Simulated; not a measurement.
# Ag2S4Ga2, PBE: a self-consistent calculation at fixed positions

Program: an electronic-structure code (development build), plane waves with its own PAW datasets. The cell is a known structure type with other elements put in, at an estimated volume. It was generated, and needn't be a real material.

## Input

Lengths are in Å, energies in eV and positions fractional. Keys for the starting density, mixing and convergence are left out.

```yaml
crystal:
  lattice:
    - [0.0, 5.723054, 0.0]
    - [5.723054, 0.0, 0.0]
    - [2.861527, 2.861527, -5.497177]
  atoms:
    - { symbol: Ag, position: [0.0, 0.0, 0.0] }
    - { symbol: Ag, position: [0.75, 0.25, 0.5] }
    - { symbol: S, position: [0.375, 0.3794, 0.75] }
    - { symbol: S, position: [0.6206, 0.125, 0.25] }
    - { symbol: S, position: [0.875, 0.8706, 0.75] }
    - { symbol: S, position: [0.1294, 0.625, 0.25] }
    - { symbol: Ga, position: [0.5, 0.5, 0.0] }
    - { symbol: Ga, position: [0.25, 0.75, 0.5] }
kpoints:
  mp_grid: { grid: [4, 4, 4], shift: [0.0, 0.0, 0.5] }
magnetization:
  spin_polarized: false
scf:
  occupations: { method: fermi_dirac }
  lower_state_search: "off"
hamiltonian:
  pseudopotentials: { kind: paw }
  xc: pbe
basis:
  ecutwfc: 420
```

## Result

- Free energy: -26358.9700 eV per cell, -3294.8713 eV per atom (its zero depends on the PAW datasets)
- Energy extrapolated to zero smearing: -26358.9693 eV per cell
- Valence electrons: 88
- k-points at the start of the run: 11
- Spin: not polarised

Electrons near each atom are the smooth valence density's integral over a sphere (radii in Å: Ag 1.40, S 1.32, Ga 1.40). The spheres may overlap, only waves up to 11 Å⁻¹ are summed, and the values aren't ionic charges.

| Atom | Electrons |
|---|---|
| Ag 1 | 18.17 |
| Ag 2 | 18.17 |
| S 3 | 5.36 |
| S 4 | 5.36 |
| S 5 | 5.36 |
| S 6 | 5.36 |
| Ga 7 | 11.91 |
| Ga 8 | 11.91 |

Long-wave Fourier components of the smooth valence density, as its integral over the cell times exp(-iG·r), in electrons:

| h k l | d, Å | Re | Im |
|---|---|---|---|
| 0 1 0 | 5.077 | 5.01 | -5.01 |
| 0 1 1 | 5.077 | 5.01 | 5.01 |
| 1 0 0 | 5.077 | 5.01 | 5.01 |
| 1 0 1 | 5.077 | 5.01 | -5.01 |
| 1 1 0 | 3.259 | 45.5 | 11.9 |
| 1 1 2 | 3.259 | 45.5 | -11.9 |
| 1 -1 1 | 3.259 | 45.5 | 11.9 |
| 1 -1 -1 | 3.259 | 45.5 | -11.9 |
| 0 1 2 | 3.086 | 3.94 | -3.94 |
| 0 1 -1 | 3.086 | 3.94 | 3.94 |
| 1 0 2 | 3.086 | 3.94 | 3.94 |
| 1 0 -1 | 3.086 | 3.94 | -3.94 |
| 0 2 1 | 2.861 | 32.4 | 0.00 |
| 2 0 1 | 2.861 | 32.4 | 0.00 |

This state isn't known to be the ground state.
